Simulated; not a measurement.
# S4GeHgCu2, PBE: a self-consistent calculation at fixed positions

Program: an electronic-structure code (development build), plane waves with its own PAW datasets. The cell is disordered. It was generated, and needn't be a real material.

## Input

Lengths are in Å, energies in eV and positions fractional. Keys for the starting density, mixing and convergence are left out.

```yaml
crystal:
  lattice:
    - [5.783688, -0.764471, 0.407708]
    - [0.54211, 5.577089, -0.228031]
    - [-0.056126, 0.135689, 5.47311]
  atoms:
    - { symbol: S, position: [0.359912, 0.097248, 0.60633] }
    - { symbol: S, position: [0.126397, 0.696865, 0.846863] }
    - { symbol: S, position: [0.668235, 0.992713, 0.227637] }
    - { symbol: S, position: [0.289542, 0.622659, 0.377845] }
    - { symbol: Ge, position: [0.605577, 0.501484, 0.999361] }
    - { symbol: Hg, position: [0.130704, 0.185937, 0.150543] }
    - { symbol: Cu, position: [0.796019, 0.582362, 0.489299] }
    - { symbol: Cu, position: [0.835753, 0.087582, 0.711022] }
kpoints:
  mp_grid: { grid: [3, 3, 4], shift: [0.0, 0.5, 0.5] }
magnetization:
  spin_polarized: false
scf:
  occupations: { method: fermi_dirac }
  lower_state_search: "off"
hamiltonian:
  pseudopotentials: { kind: paw }
  xc: pbe
basis:
  ecutwfc: 420
```

## Result

- Free energy: -34961.3797 eV per cell, -4370.1725 eV per atom (its zero depends on the PAW datasets)
- Energy extrapolated to zero smearing: -34961.2908 eV per cell
- Valence electrons: 96
- k-points at the start of the run: 18
- Spin: not polarised

Electrons near each atom are the smooth valence density's integral over a sphere (radii in Å: S 1.32, Ge 1.40, Hg 1.40, Cu 1.40). The spheres may overlap, only waves up to 11 Å⁻¹ are summed, and the values aren't ionic charges.

| Atom | Electrons |
|---|---|
| S 1 | 4.92 |
| S 2 | 4.92 |
| S 3 | 4.98 |
| S 4 | 4.95 |
| Ge 5 | 12.33 |
| Hg 6 | 18.39 |
| Cu 7 | 17.97 |
| Cu 8 | 17.95 |

Long-wave Fourier components of the smooth valence density, as its integral over the cell times exp(-iG·r), in electrons:

| h k l | d, Å | Re | Im |
|---|---|---|---|
| 1 0 0 | 5.835 | 12.9 | 19.0 |
| 0 1 0 | 5.604 | -2.09 | -11.0 |
| 0 0 1 | 5.466 | -3.04 | 0.69 |
| 1 -1 0 | 4.117 | 19.3 | 0.21 |
| 1 0 1 | 4.105 | -22.2 | -12.3 |
| 1 1 0 | 3.970 | 4.30 | -16.7 |
| 0 1 -1 | 3.942 | 4.63 | -20.4 |
| 0 1 1 | 3.884 | 0.55 | -3.50 |
| 1 0 -1 | 3.883 | 11.1 | -17.0 |
| 1 -1 1 | 3.371 | 7.11 | -2.99 |
| 1 1 1 | 3.255 | -2.27 | 13.9 |
| 1 -1 -1 | 3.212 | 16.0 | 18.0 |
| 1 1 -1 | 3.171 | 28.2 | -20.1 |
| 2 0 0 | 2.917 | -21.3 | -1.75 |

This state isn't known to be the ground state.
